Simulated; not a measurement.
# B4Ag2Ru2O4, revPBE: a self-consistent calculation at fixed positions

Program: an electronic-structure code (development build), plane waves with its own PAW datasets. The cell is a stack of two films. It was generated, and needn't be a real material.

## Input

Lengths are in Å, energies in eV and positions fractional. Keys for the starting density, mixing and convergence are left out.

```yaml
crystal:
  lattice:
    - [4.517734, 0.024763, -0.014094]
    - [-0.533356, -3.007014, -0.000351]
    - [-0.02857, 0.005981, 9.210248]
  atoms:
    - { symbol: B, position: [0.690535, 0.212, 0.151321] }
    - { symbol: B, position: [0.306067, 0.477038, 0.347121] }
    - { symbol: B, position: [0.851118, 0.710518, 0.070123] }
    - { symbol: B, position: [0.411671, 0.039844, 0.28768] }
    - { symbol: Ag, position: [0.250727, 0.510322, 0.091756] }
    - { symbol: Ag, position: [0.870454, 0.812977, 0.316115] }
    - { symbol: Ru, position: [0.181161, 0.613256, 0.521054] }
    - { symbol: Ru, position: [0.689446, 0.119778, 0.79001] }
    - { symbol: O, position: [0.541691, 0.609621, 0.6976] }
    - { symbol: O, position: [0.411804, 0.126874, 0.941388] }
    - { symbol: O, position: [0.888433, 0.623913, 0.898038] }
    - { symbol: O, position: [0.015368, 0.13485, 0.6224] }
kpoints:
  mp_grid: { grid: [4, 6, 2], shift: [0.5, 0.5, 0.0] }
magnetization:
  spin_polarized: false
scf:
  occupations: { method: gaussian, width: 0.0149 }
  lower_state_search: "off"
hamiltonian:
  pseudopotentials: { kind: paw }
  xc: revpbe
basis:
  ecutwfc: 420
```

## Result

- Free energy: -29848.3709 eV per cell, -2487.3642 eV per atom (its zero depends on the PAW datasets)
- Energy extrapolated to zero smearing: -29848.3702 eV per cell
- Valence electrons: 106
- k-points at the start of the run: 24
- Spin: not polarised

Electrons near each atom are the smooth valence density's integral over a sphere (radii in Å: B 1.15, Ag 1.40, Ru 1.40, O 0.95). The spheres may overlap, only waves up to 11 Å⁻¹ are summed, and the values aren't ionic charges.

| Atom | Electrons |
|---|---|
| B 1 | 3.11 |
| B 2 | 3.82 |
| B 3 | 3.29 |
| B 4 | 3.32 |
| Ag 5 | 18.52 |
| Ag 6 | 18.50 |
| Ru 7 | 15.91 |
| Ru 8 | 16.13 |
| O 9 | 5.77 |
| O 10 | 5.66 |
| O 11 | 5.76 |
| O 12 | 5.75 |

Long-wave Fourier components of the smooth valence density, as its integral over the cell times exp(-iG·r), in electrons:

| h k l | d, Å | Re | Im |
|---|---|---|---|
| 0 0 1 | 9.210 | 2.57 | -3.11 |
| 0 0 2 | 4.605 | -3.61 | -0.44 |
| 1 0 0 | 4.444 | 8.79 | -2.11 |
| 1 0 -1 | 4.012 | -2.18 | 11.2 |
| 1 0 1 | 3.992 | -21.2 | -10.8 |
| 1 0 -2 | 3.208 | 27.8 | -30.6 |
| 1 0 2 | 3.188 | -17.6 | -27.5 |
| 0 0 3 | 3.070 | 2.69 | -3.89 |
| 0 1 0 | 3.004 | -8.75 | 11.0 |
| 0 1 -1 | 2.857 | -17.6 | -15.6 |
| 0 1 1 | 2.855 | 10.2 | -4.06 |
| 1 -1 0 | 2.727 | -0.86 | 10.4 |
| 1 -1 -1 | 2.617 | -2.25 | 9.67 |
| 1 -1 1 | 2.613 | -5.15 | -13.8 |

This state isn't known to be the ground state.
